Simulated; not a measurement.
# Pt4Gd2Sn2, PBE: a self-consistent calculation at fixed positions

Program: an electronic-structure code (development build), plane waves with its own PAW datasets. The cell matches entry 1523646 of the Crystallography Open Database, at 1.018 times its volume per atom.

## Input

Lengths are in Å, energies in eV and positions fractional. Keys for the starting density, mixing and convergence are left out.

```yaml
crystal:
  lattice:
    - [4.55778925, 0.0, 0.0]
    - [-2.27889462, 3.94716016, 0.0]
    - [0.0, 0.0, 9.11859623]
  atoms:
    - { symbol: Pt, position: [0.3333, 0.6667, 0.586] }
    - { symbol: Pt, position: [0.6666, 0.3333, 0.086] }
    - { symbol: Pt, position: [0.3333, 0.6667, 0.914] }
    - { symbol: Pt, position: [0.6667, 0.3334, 0.414] }
    - { symbol: Gd, position: [0.3333, 0.6667, 0.25] }
    - { symbol: Gd, position: [0.6666, 0.3333, 0.75] }
    - { symbol: Sn, position: [0.0, 0.0, 0.0] }
    - { symbol: Sn, position: [0.0, 0.0, 0.5] }
kpoints:
  mp_grid: { grid: [5, 5, 2], shift: [0.0, 0.0, 0.0] }
magnetization:
  spin_polarized: true
scf:
  occupations: { method: fermi_dirac }
hamiltonian:
  pseudopotentials: { kind: paw }
  xc: pbe
basis:
  ecutwfc: 420
```

## Result

- Free energy: -80812.7172 eV per cell, -10101.5896 eV per atom (its zero depends on the PAW datasets)
- Energy extrapolated to zero smearing: -80812.6700 eV per cell
- Valence electrons: 136
- k-points at the start of the run: 26
- Spin: collinear
- Total spin moment of the cell: about 14.1 μB

Electrons near each atom are the smooth valence density's integral over a sphere (radii in Å: Pt 1.40, Gd 1.40, Sn 1.40). The spheres may overlap, only waves up to 11 Å⁻¹ are summed, and the values aren't ionic charges. The spin moments are the program's own, from other spheres that don't overlap.

| Atom | Electrons | Spin moment, μB |
|---|---|---|
| Pt 1 | 17.05 | -0.01 |
| Pt 2 | 17.05 | -0.01 |
| Pt 3 | 17.05 | -0.01 |
| Pt 4 | 17.05 | -0.01 |
| Gd 5 | 15.75 | 6.96 |
| Gd 6 | 15.75 | 6.96 |
| Sn 7 | 12.41 | -0.01 |
| Sn 8 | 12.41 | -0.01 |

Long-wave Fourier components of the smooth valence density, as its integral over the cell times exp(-iG·r), in electrons:

| h k l | d, Å | Re | Im |
|---|---|---|---|
| 0 0 2 | 4.559 | 21.0 | 0.00 |
| 1 0 0 | 3.947 | -19.6 | -0.01 |
| 1 -1 0 | 3.947 | -19.6 | -0.01 |
| 0 1 0 | 3.947 | -19.6 | 0.00 |
| 1 0 1 | 3.622 | 1.77 | -0.01 |
| 1 0 -1 | 3.622 | -1.78 | 0.00 |
| 1 -1 1 | 3.622 | -1.77 | 0.00 |
| 1 -1 -1 | 3.622 | 1.77 | 0.00 |
| 0 1 1 | 3.622 | -1.76 | 0.00 |
| 0 1 -1 | 3.622 | 1.77 | -0.01 |
| 1 0 2 | 2.984 | 16.4 | 0.01 |
| 1 0 -2 | 2.984 | 16.4 | 0.00 |
| 1 -1 2 | 2.984 | 16.4 | 0.00 |
| 1 -1 -2 | 2.984 | 16.4 | 0.00 |

This state isn't known to be the ground state.
